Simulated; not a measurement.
# Pt4Dy2, a composed functional: a self-consistent calculation at fixed positions

Program: an electronic-structure code (development build), plane waves with its own PAW datasets. The cell matches entry 2310275 of the Crystallography Open Database, at 0.988 times its volume per atom.

## Input

Lengths are in Å, energies in eV and positions fractional. Keys for the starting density, mixing and convergence are left out.

```yaml
crystal:
  lattice:
    - [0.0, 3.782805, 3.782805]
    - [3.782805, 0.0, 3.782805]
    - [3.782805, 3.782805, 0.0]
  atoms:
    - { symbol: Pt, position: [0.625, 0.625, 0.625] }
    - { symbol: Pt, position: [0.125, 0.625, 0.625] }
    - { symbol: Pt, position: [0.625, 0.625, 0.125] }
    - { symbol: Pt, position: [0.625, 0.125, 0.625] }
    - { symbol: Dy, position: [0.0, 0.0, 0.0] }
    - { symbol: Dy, position: [0.25, 0.25, 0.25] }
kpoints:
  mp_grid: { grid: [4, 4, 4], shift: [0.0, 0.0, 0.0] }
magnetization:
  spin_polarized: false
scf:
  occupations: { method: fermi_dirac }
  lower_state_search: standard
hamiltonian:
  pseudopotentials: { kind: paw }
  xc: { exchange: r2scan, correlation: pbesol }
basis:
  ecutwfc: 500
```

## Result

- Free energy: -71457.9918 eV per cell, -11909.6653 eV per atom (its zero depends on the PAW datasets)
- Energy extrapolated to zero smearing: -71457.6724 eV per cell
- Valence electrons: 112
- k-points at the start of the run: 36 (the crystal's symmetry wasn't imposed)
- Spin: not polarised

Electrons near each atom are the smooth valence density's integral over a sphere (radii in Å: Pt 1.40, Dy 1.40). The spheres may overlap, only waves up to 11 Å⁻¹ are summed, and the values aren't ionic charges.

| Atom | Electrons |
|---|---|
| Pt 1 | 17.28 |
| Pt 2 | 17.28 |
| Pt 3 | 17.28 |
| Pt 4 | 17.28 |
| Dy 5 | 17.89 |
| Dy 6 | 17.89 |

Long-wave Fourier components of the smooth valence density, as its integral over the cell times exp(-iG·r), in electrons:

| h k l | d, Å | Re | Im |
|---|---|---|---|
| 0 1 0 | 4.368 | -4.35 | 4.35 |
| 1 0 0 | 4.368 | -4.34 | 4.34 |
| 0 0 1 | 4.368 | -4.34 | 4.34 |
| 1 1 1 | 4.368 | -4.34 | -4.34 |
| 0 1 -1 | 2.675 | 23.0 | 0.00 |
| 1 0 -1 | 2.675 | 23.0 | 0.00 |
| 1 2 1 | 2.675 | 23.0 | 0.00 |
| 1 -1 0 | 2.675 | 23.0 | 0.00 |
| 2 1 1 | 2.675 | 23.0 | 0.00 |
| 1 1 2 | 2.675 | 23.0 | 0.00 |
| 1 2 0 | 2.281 | 21.2 | 21.2 |
| 2 1 0 | 2.281 | 21.2 | 21.2 |
| 2 2 1 | 2.281 | 21.2 | -21.2 |
| 0 2 1 | 2.281 | 21.2 | 21.2 |

This state isn't known to be the ground state.
